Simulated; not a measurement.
# LaRh2Si2, PBE: a self-consistent calculation at fixed positions

Program: an electronic-structure code (development build), plane waves with its own PAW datasets. The cell is a known structure type with other elements put in, at an estimated volume. It was generated, and needn't be a real material.

## Input

Lengths are in Å, energies in eV and positions fractional. Keys for the starting density, mixing and convergence are left out.

```yaml
crystal:
  lattice:
    - [0.0, 4.288405, 0.0]
    - [4.288405, 0.0, 0.0]
    - [2.144202, 2.144202, -4.944773]
  atoms:
    - { symbol: La, position: [0.0, 0.0, 0.0] }
    - { symbol: Rh, position: [0.75, 0.25, 0.5] }
    - { symbol: Rh, position: [0.25, 0.75, 0.5] }
    - { symbol: Si, position: [0.375, 0.375, 0.25] }
    - { symbol: Si, position: [0.625, 0.625, 0.75] }
kpoints:
  mp_grid: { grid: [5, 5, 4], shift: [0.5, 0.5, 0.5] }
magnetization:
  spin_polarized: false
scf:
  occupations: { method: fermi_dirac }
  lower_state_search: "off"
hamiltonian:
  pseudopotentials: { kind: paw }
  xc: pbe
basis:
  ecutwfc: 420
```

## Result

- Free energy: -20332.7095 eV per cell, -4066.5419 eV per atom (its zero depends on the PAW datasets)
- Energy extrapolated to zero smearing: -20332.6541 eV per cell
- Valence electrons: 53
- k-points at the start of the run: 30
- Spin: not polarised

Electrons near each atom are the smooth valence density's integral over a sphere (radii in Å: La 1.40, Rh 1.40, Si 1.40). The spheres may overlap, only waves up to 11 Å⁻¹ are summed, and the values aren't ionic charges.

| Atom | Electrons |
|---|---|
| La 1 | 8.22 |
| Rh 2 | 16.38 |
| Rh 3 | 16.38 |
| Si 4 | 3.64 |
| Si 5 | 3.64 |

Long-wave Fourier components of the smooth valence density, as its integral over the cell times exp(-iG·r), in electrons:

| h k l | d, Å | Re | Im |
|---|---|---|---|
| 0 0 1 | 4.945 | -21.1 | 0.00 |
| 0 1 0 | 3.934 | 3.15 | 0.00 |
| 0 1 1 | 3.934 | 3.15 | 0.00 |
| 1 0 0 | 3.934 | 3.15 | 0.00 |
| 1 0 1 | 3.934 | 3.15 | 0.00 |
| 1 1 1 | 3.032 | -15.4 | 0.00 |
| 1 -1 0 | 3.032 | -15.4 | 0.00 |
| 0 1 2 | 2.614 | 3.96 | 0.00 |
| 0 1 -1 | 2.614 | 3.95 | 0.00 |
| 1 0 2 | 2.614 | 3.96 | 0.00 |
| 1 0 -1 | 2.614 | 3.95 | 0.00 |
| 1 1 0 | 2.585 | 21.5 | 0.00 |
| 1 -1 -1 | 2.585 | 21.5 | 0.00 |
| 1 1 2 | 2.585 | 21.5 | 0.00 |

This state isn't known to be the ground state.
